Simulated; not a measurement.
# Mn2N6C6Na2, a composed functional: a self-consistent calculation at fixed positions

Program: an electronic-structure code (development build), plane waves with its own PAW datasets. The cell is strained, with displaced atoms. It was generated, and needn't be a real material.

## Input

Lengths are in Å, energies in eV and positions fractional. Keys for the starting density, mixing and convergence are left out.

```yaml
crystal:
  lattice:
    - [6.757128, -0.014315, 0.000535]
    - [-3.390961, 5.868557, -0.000812]
    - [-3.382178, 1.960347, 6.556835]
  atoms:
    - { symbol: Mn, position: [0.991462, 0.963818, 0.014689] }
    - { symbol: Mn, position: [0.507991, 0.502233, 0.502488] }
    - { symbol: "N", position: [0.429793, 0.246236, 0.333979] }
    - { symbol: "N", position: [0.718263, 0.865046, 0.325798] }
    - { symbol: "N", position: [0.154818, 0.552085, 0.314026] }
    - { symbol: "N", position: [0.586929, 0.712306, 0.69046] }
    - { symbol: "N", position: [0.27026, 0.14174, 0.685561] }
    - { symbol: "N", position: [0.829067, 0.437208, 0.68565] }
    - { symbol: C, position: [0.280472, 0.167251, 0.173289] }
    - { symbol: C, position: [0.834066, 0.950808, 0.170144] }
    - { symbol: C, position: [0.065828, 0.701273, 0.180357] }
    - { symbol: C, position: [0.698492, 0.808908, 0.814985] }
    - { symbol: C, position: [0.201124, 0.077285, 0.84445] }
    - { symbol: C, position: [0.915056, 0.30343, 0.80045] }
    - { symbol: Na, position: [0.196344, 0.790419, 0.6008] }
    - { symbol: Na, position: [0.804704, 0.200672, 0.403325] }
kpoints:
  mp_grid: { grid: [3, 3, 3], shift: [0.5, 0.0, 0.0] }
magnetization:
  spin_polarized: false
scf:
  occupations: { method: gaussian, width: 0.02 }
  lower_state_search: "off"
hamiltonian:
  pseudopotentials: { kind: paw }
  xc: { exchange: { pbe: 0.52, slater: 0.48 }, correlation: lyp }
basis:
  ecutwfc: 420
```

## Result

- Free energy: -14382.8298 eV per cell, -898.9269 eV per atom (its zero depends on the PAW datasets)
- Energy extrapolated to zero smearing: -14382.8263 eV per cell
- Valence electrons: 102
- k-points at the start of the run: 14
- Spin: not polarised

Electrons near each atom are the smooth valence density's integral over a sphere (radii in Å: Mn 1.40, N 1.02, C 1.06, Na 1.40). The spheres may overlap, only waves up to 11 Å⁻¹ are summed, and the values aren't ionic charges.

| Atom | Electrons |
|---|---|
| Mn 1 | 15.80 |
| Mn 2 | 14.05 |
| N 3 | 4.95 |
| N 4 | 4.75 |
| N 5 | 5.11 |
| N 6 | 5.34 |
| N 7 | 4.98 |
| N 8 | 5.38 |
| C 9 | 4.01 |
| C 10 | 3.74 |
| C 11 | 4.34 |
| C 12 | 4.64 |
| C 13 | 4.05 |
| C 14 | 4.58 |
| Na 15 | 8.19 |
| Na 16 | 8.28 |

Long-wave Fourier components of the smooth valence density, as its integral over the cell times exp(-iG·r), in electrons:

| h k l | d, Å | Re | Im |
|---|---|---|---|
| 0 0 1 | 6.557 | -15.5 | -0.43 |
| 1 -1 -1 | 5.620 | 6.02 | -2.57 |
| 0 1 0 | 5.618 | 7.64 | 2.53 |
| 1 0 0 | 5.602 | 7.72 | 1.95 |
| 1 -1 0 | 5.038 | 21.6 | -3.45 |
| 0 1 1 | 5.035 | 21.8 | -0.02 |
| 1 0 -1 | 5.024 | 24.0 | 1.62 |
| 1 -1 -2 | 3.768 | 29.3 | 0.01 |
| 0 1 -1 | 3.768 | 28.2 | 5.94 |
| 1 0 1 | 3.763 | 26.1 | -3.05 |
| 1 -2 -1 | 3.389 | 21.1 | -3.01 |
| 2 -1 -1 | 3.378 | 23.7 | -1.40 |
| 1 1 0 | 3.377 | 21.1 | 1.55 |
| 0 0 2 | 3.279 | 3.52 | -1.85 |

This state isn't known to be the ground state.
